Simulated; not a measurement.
# P2S7NbCs, PBEsol with spin-orbit coupling: a self-consistent calculation at fixed positions

Program: an electronic-structure code (development build), plane waves with its own PAW datasets. The cell is a known structure type with other elements put in, at an estimated volume. It was generated, and needn't be a real material.

## Input

Lengths are in Å, energies in eV and positions fractional. Keys for the starting density, mixing and convergence are left out.

```yaml
crystal:
  lattice:
    - [4.27763, 4.733493, 0.0]
    - [4.27763, -4.733493, 0.0]
    - [0.951135, 0.0, -6.62499]
  atoms:
    - { symbol: P, position: [0.9455, 0.6605, 0.5806] }
    - { symbol: P, position: [0.3395, 0.0545, 0.4194] }
    - { symbol: S, position: [0.6826, 0.6338, 0.7743] }
    - { symbol: S, position: [0.3662, 0.3174, 0.2257] }
    - { symbol: S, position: [0.8561, 0.5295, 0.3352] }
    - { symbol: S, position: [0.4705, 0.1439, 0.6648] }
    - { symbol: S, position: [0.1842, 0.5564, 0.7199] }
    - { symbol: S, position: [0.4436, 0.8158, 0.2801] }
    - { symbol: S, position: [0.0068, 0.9932, 0.5] }
    - { symbol: Nb, position: [0.4975, 0.5025, 0.5] }
    - { symbol: Cs, position: [0.89532, 0.10468, 0.0] }
kpoints:
  mp_grid: { grid: [3, 3, 3], shift: [0.0, 0.0, 0.0] }
magnetization:
  noncollinear: true
  spin_orbit: true
scf:
  occupations: { method: methfessel_paxton, width: 0.0299 }
hamiltonian:
  pseudopotentials: { kind: paw_fr }
  xc: pbesol
basis:
  ecutwfc: 420
```

## Result

- Free energy: -17767.2685 eV per cell, -1615.2062 eV per atom (its zero depends on the PAW datasets)
- Energy extrapolated to zero smearing: -17767.2686 eV per cell
- Valence electrons: 74
- k-points at the start of the run: 10
- Spin: spinor wavefunctions, with every site's spin moment under 0.01 μB

Electrons near each atom are the smooth valence density's integral over a sphere (radii in Å: P 1.39, S 1.32, Nb 1.40, Cs 1.40). The spheres may overlap, only waves up to 11 Å⁻¹ are summed, and the values aren't ionic charges.

| Atom | Electrons |
|---|---|
| P 1 | 5.72 |
| P 2 | 5.72 |
| S 3 | 5.54 |
| S 4 | 5.54 |
| S 5 | 5.52 |
| S 6 | 5.52 |
| S 7 | 5.56 |
| S 8 | 5.56 |
| S 9 | 5.51 |
| Nb 10 | 11.59 |
| Cs 11 | 6.68 |

Long-wave Fourier components of the smooth valence density, as its integral over the cell times exp(-iG·r), in electrons:

| h k l | d, Å | Re | Im |
|---|---|---|---|
| 0 0 1 | 6.625 | -21.7 | 0.00 |
| 0 1 0 | 6.312 | -8.94 | 0.70 |
| 1 0 0 | 6.312 | -8.94 | -0.70 |
| 0 1 1 | 4.833 | 6.43 | -8.15 |
| 1 0 1 | 4.833 | 6.43 | 8.15 |
| 1 -1 0 | 4.734 | 12.2 | -4.89 |
| 0 1 -1 | 4.346 | 11.4 | -1.62 |
| 1 0 -1 | 4.346 | 11.4 | 1.62 |
| 1 1 0 | 4.234 | 3.75 | 0.00 |
| 1 -1 1 | 3.851 | -6.34 | 10.6 |
| 1 -1 -1 | 3.851 | -6.34 | 10.6 |
| 1 1 1 | 3.823 | -7.85 | 0.00 |
| 1 1 -1 | 3.358 | 2.95 | 0.00 |
| 0 0 2 | 3.312 | 1.67 | 0.00 |

This state isn't known to be the ground state.
